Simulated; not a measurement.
# RuSc, a composed functional: a self-consistent calculation at fixed positions

Program: an electronic-structure code (development build), plane waves with its own PAW datasets. The cell is a known structure type with other elements put in, then strained and with its atoms displaced. It was generated, and needn't be a real material.

## Input

Lengths are in Å, energies in eV and positions fractional. Keys for the starting density, mixing and convergence are left out.

```yaml
crystal:
  lattice:
    - [3.217901, 0.055426, -0.033642]
    - [0.055426, 3.232181, -0.021725]
    - [-0.033642, -0.021725, 3.18423]
  atoms:
    - { symbol: Ru, position: [0.034252, 0.047561, 0.000673] }
    - { symbol: Sc, position: [0.539259, 0.441367, 0.540149] }
kpoints:
  mp_grid: { grid: [6, 6, 6], shift: [0.0, 0.0, 0.0] }
magnetization:
  spin_polarized: false
scf:
  occupations: { method: tetrahedron }
  lower_state_search: "off"
hamiltonian:
  pseudopotentials: { kind: paw }
  xc:
    exchange: { pbe: { weight: 1.0, kappa: 0.882, mu: 0.1639 } }
    correlation: pbesol
basis:
  ecutwfc: 420
```

## Result

- Free energy: -7972.2162 eV per cell, -3986.1081 eV per atom (its zero depends on the PAW datasets)
- Valence electrons: 27
- k-points at the start of the run: 112
- Spin: not polarised

Electrons near each atom are the smooth valence density's integral over a sphere (radii in Å: Ru 1.40, Sc 1.40). The spheres may overlap, only waves up to 11 Å⁻¹ are summed, and the values aren't ionic charges.

| Atom | Electrons |
|---|---|
| Ru 1 | 15.24 |
| Sc 2 | 9.97 |

Long-wave Fourier components of the smooth valence density, as its integral over the cell times exp(-iG·r), in electrons:

| h k l | d, Å | Re | Im |
|---|---|---|---|
| 0 1 0 | 3.231 | 3.57 | -5.54 |
| 1 0 0 | 3.216 | 3.55 | -0.55 |
| 0 0 1 | 3.183 | 3.76 | 1.65 |
| 1 1 0 | 2.319 | 11.2 | -2.97 |
| 1 0 -1 | 2.286 | 11.8 | -1.46 |
| 0 1 -1 | 2.282 | 10.7 | 0.73 |
| 0 1 1 | 2.253 | 11.4 | -1.53 |
| 1 -1 0 | 2.241 | 10.7 | -2.13 |
| 1 0 1 | 2.239 | 10.8 | -3.73 |
| 1 1 -1 | 1.897 | 1.06 | -3.93 |
| 1 1 1 | 1.853 | 0.75 | -2.01 |
| 1 -1 -1 | 1.837 | 1.56 | 1.70 |
| 1 -1 1 | 1.828 | 2.56 | 3.09 |
| 0 2 0 | 1.615 | 5.16 | -0.19 |

This state isn't known to be the ground state.
